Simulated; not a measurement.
# CdCl4, r2SCAN: a self-consistent calculation at fixed positions

Program: an electronic-structure code (development build), plane waves with its own PAW datasets. The system is an isolated atom, molecule or cluster in a periodic box.

## Input

Lengths are in Å, energies in eV and positions fractional. Keys for the starting density, mixing and convergence are left out.

```yaml
crystal:
  lattice:
    - [13.624249, 0.0, 0.0]
    - [0.0, 9.836236, 0.0]
    - [0.0, 0.0, 13.682505]
  atoms:
    - { symbol: Cd, position: [0.49812513, 0.498216726, 0.500263483] }
    - { symbol: Cl, position: [0.670489394, 0.456407774, 0.51374652] }
    - { symbol: Cl, position: [0.486405458, 0.486888329, 0.671892334] }
    - { symbol: Cl, position: [0.329510606, 0.543592226, 0.486621304] }
    - { symbol: Cl, position: [0.515444431, 0.519845257, 0.328107666] }
kpoints:
  mp_grid: { grid: [1, 1, 1], shift: [0.0, 0.0, 0.0] }
magnetization:
  spin_polarized: false
scf:
  occupations: { method: gaussian, width: 0.0214 }
  lower_state_search: "off"
hamiltonian:
  pseudopotentials: { kind: paw }
  xc: r2scan
basis:
  ecutwfc: 500
```

## Result

- Free energy: -12603.2173 eV per cell, -2520.6435 eV per atom (its zero depends on the PAW datasets)
- Energy extrapolated to zero smearing: -12603.2114 eV per cell
- Valence electrons: 48
- k-points at the start of the run: 1
- Spin: not polarised

Electrons near each atom are the smooth valence density's integral over a sphere (radii in Å: Cd 1.40, Cl 1.28). The spheres may overlap, only waves up to 11 Å⁻¹ are summed, and the values aren't ionic charges.

| Atom | Electrons |
|---|---|
| Cd 1 | 18.82 |
| Cl 2 | 6.07 |
| Cl 3 | 6.09 |
| Cl 4 | 6.10 |
| Cl 5 | 6.08 |

Long-wave Fourier components of the smooth valence density, as its integral over the cell times exp(-iG·r), in electrons:

| h k l | d, Å | Re | Im |
|---|---|---|---|
| 0 0 1 | 13.682 | -39.3 | 0.05 |
| 1 0 0 | 13.624 | -39.4 | -0.15 |
| 0 1 0 | 9.836 | -44.7 | 0.07 |
| 1 0 1 | 9.654 | 31.4 | 0.14 |
| 1 0 -1 | 9.654 | 31.2 | 0.23 |
| 0 1 1 | 7.987 | 38.1 | 0.00 |
| 0 1 -1 | 7.987 | 35.2 | 0.14 |
| 1 1 0 | 7.975 | 39.9 | 0.08 |
| 1 -1 0 | 7.975 | 34.0 | 0.21 |
| 1 1 1 | 6.890 | -33.7 | -0.16 |
| 1 1 -1 | 6.890 | -31.0 | -0.35 |
| 1 -1 1 | 6.890 | -25.5 | -0.08 |
| 1 -1 -1 | 6.890 | -27.8 | -0.14 |
| 0 0 2 | 6.841 | 23.2 | -0.09 |

This state isn't known to be the ground state.
